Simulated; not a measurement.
# Yb4Rh4La4, a composed functional: a self-consistent calculation at fixed positions

Program: an electronic-structure code (development build), plane waves with its own PAW datasets. The cell is a known structure type with other elements put in, at an estimated volume. It was generated, and needn't be a real material.

## Input

Lengths are in Å, energies in eV and positions fractional. Keys for the starting density, mixing and convergence are left out.

```yaml
crystal:
  lattice:
    - [7.518554, 0.0, 0.0]
    - [0.0, 4.5883088, 0.0]
    - [0.0, 0.0, 8.7773921]
  atoms:
    - { symbol: Yb, position: [0.03427, 0.25, 0.67825] }
    - { symbol: Yb, position: [0.46573, 0.75, 0.17825] }
    - { symbol: Yb, position: [0.53427, 0.25, 0.82175] }
    - { symbol: Yb, position: [0.96573, 0.75, 0.32175] }
    - { symbol: Rh, position: [0.2647, 0.25, 0.37582] }
    - { symbol: Rh, position: [0.2353, 0.75, 0.87582] }
    - { symbol: Rh, position: [0.7647, 0.25, 0.12418] }
    - { symbol: Rh, position: [0.7353, 0.75, 0.62418] }
    - { symbol: La, position: [0.13678, 0.25, 0.05922] }
    - { symbol: La, position: [0.36322, 0.75, 0.55922] }
    - { symbol: La, position: [0.63678, 0.25, 0.44078] }
    - { symbol: La, position: [0.86322, 0.75, 0.94078] }
kpoints:
  mp_grid: { grid: [3, 4, 2], shift: [0.5, 0.0, 0.0] }
magnetization:
  spin_polarized: false
scf:
  occupations: { method: fermi_dirac }
  lower_state_search: "off"
hamiltonian:
  pseudopotentials: { kind: paw }
  xc: { exchange: { rpbe: 0.5, pbe: 0.5 }, correlation: lyp }
basis:
  ecutwfc: 420
```

## Result

- Free energy: -105780.2074 eV per cell, -8815.0173 eV per atom (its zero depends on the PAW datasets)
- Energy extrapolated to zero smearing: -105779.9469 eV per cell
- Valence electrons: 208
- k-points at the start of the run: 12
- Spin: not polarised

Electrons near each atom are the smooth valence density's integral over a sphere (radii in Å: Yb 1.40, Rh 1.40, La 1.40). The spheres may overlap, only waves up to 11 Å⁻¹ are summed, and the values aren't ionic charges.

| Atom | Electrons |
|---|---|
| Yb 1 | 22.06 |
| Yb 2 | 22.06 |
| Yb 3 | 22.06 |
| Yb 4 | 22.06 |
| Rh 5 | 16.34 |
| Rh 6 | 16.34 |
| Rh 7 | 16.34 |
| Rh 8 | 16.34 |
| La 9 | 8.47 |
| La 10 | 8.47 |
| La 11 | 8.47 |
| La 12 | 8.47 |

Long-wave Fourier components of the smooth valence density, as its integral over the cell times exp(-iG·r), in electrons:

| h k l | d, Å | Re | Im |
|---|---|---|---|
| 1 0 1 | 5.710 | -12.4 | 0.00 |
| 1 0 -1 | 5.710 | -12.4 | 0.00 |
| 0 0 2 | 4.389 | -28.7 | 0.00 |
| 0 1 1 | 4.066 | 22.5 | 0.00 |
| 0 1 -1 | 4.066 | -22.5 | 0.00 |
| 1 0 2 | 3.790 | 26.7 | 0.00 |
| 1 0 -2 | 3.790 | -26.7 | 0.00 |
| 2 0 0 | 3.759 | 14.0 | 0.00 |
| 1 1 1 | 3.577 | 26.8 | 0.00 |
| 1 1 -1 | 3.577 | 26.8 | 0.00 |
| 1 -1 1 | 3.577 | -26.8 | 0.00 |
| 1 -1 -1 | 3.577 | -26.8 | 0.00 |
| 2 0 1 | 3.456 | 25.8 | 0.00 |
| 2 0 -1 | 3.456 | -25.8 | 0.00 |

This state isn't known to be the ground state.
